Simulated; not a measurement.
# F4O, a composed functional: a self-consistent calculation at fixed positions

Program: an electronic-structure code (development build), plane waves with its own PAW datasets. The cell is a crystal's, with a point defect. It was generated, and needn't be a real material.

## Input

Lengths are in Å, energies in eV and positions fractional. Keys for the starting density, mixing and convergence are left out.

```yaml
crystal:
  lattice:
    - [3.00119, 1.858919, 0.029895]
    - [2.904891, -1.697444, -0.067797]
    - [0.050168, -0.216829, -7.282222]
  atoms:
    - { symbol: F, position: [0.574927, 0.987657, 0.871278] }
    - { symbol: F, position: [0.040382, 0.382263, 0.602935] }
    - { symbol: F, position: [0.38611, 0.066441, 0.118204] }
    - { symbol: F, position: [0.944672, 0.568802, 0.428275] }
    - { symbol: O, position: [0.482939, 0.507884, 0.728919] }
kpoints:
  mp_grid: { grid: [6, 6, 3], shift: [0.0, 0.5, 0.5] }
magnetization:
  spin_polarized: false
scf:
  occupations: { method: fermi_dirac, width: 0.0253 }
  lower_state_search: "off"
hamiltonian:
  pseudopotentials: { kind: paw }
  xc:
    exchange: { pbe: { weight: 1.0, kappa: 1.182, mu: 0.1889 } }
    correlation: pbe
basis:
  ecutwfc: 420
```

## Result

- Free energy: -3774.0420 eV per cell, -754.8084 eV per atom (its zero depends on the PAW datasets)
- Energy extrapolated to zero smearing: -3774.0397 eV per cell
- Valence electrons: 34
- k-points at the start of the run: 54
- Spin: not polarised

Electrons near each atom are the smooth valence density's integral over a sphere (radii in Å: F 0.96, O 0.95). The spheres may overlap, only waves up to 11 Å⁻¹ are summed, and the values aren't ionic charges.

| Atom | Electrons |
|---|---|
| F 1 | 6.33 |
| F 2 | 6.67 |
| F 3 | 6.37 |
| F 4 | 6.67 |
| O 5 | 5.10 |

Long-wave Fourier components of the smooth valence density, as its integral over the cell times exp(-iG·r), in electrons:

| h k l | d, Å | Re | Im |
|---|---|---|---|
| 0 0 1 | 7.273 | -2.35 | 6.86 |
| 0 0 2 | 3.636 | 0.80 | -2.34 |
| 1 0 0 | 3.117 | -2.95 | -1.12 |
| 0 1 0 | 2.969 | -2.64 | -2.82 |
| 1 1 0 | 2.950 | -15.3 | -1.26 |
| 1 0 -1 | 2.910 | -11.7 | 2.31 |
| 1 0 1 | 2.822 | -15.5 | -5.10 |
| 0 1 1 | 2.804 | 15.5 | -4.18 |
| 1 1 1 | 2.748 | -0.37 | 5.01 |
| 1 1 -1 | 2.719 | 1.71 | -1.67 |
| 0 1 -1 | 2.696 | 13.1 | 3.11 |
| 0 0 3 | 2.424 | -4.25 | -4.27 |
| 1 0 -2 | 2.418 | 14.6 | 1.13 |
| 0 1 2 | 2.366 | -6.45 | 1.19 |

This state isn't known to be the ground state.
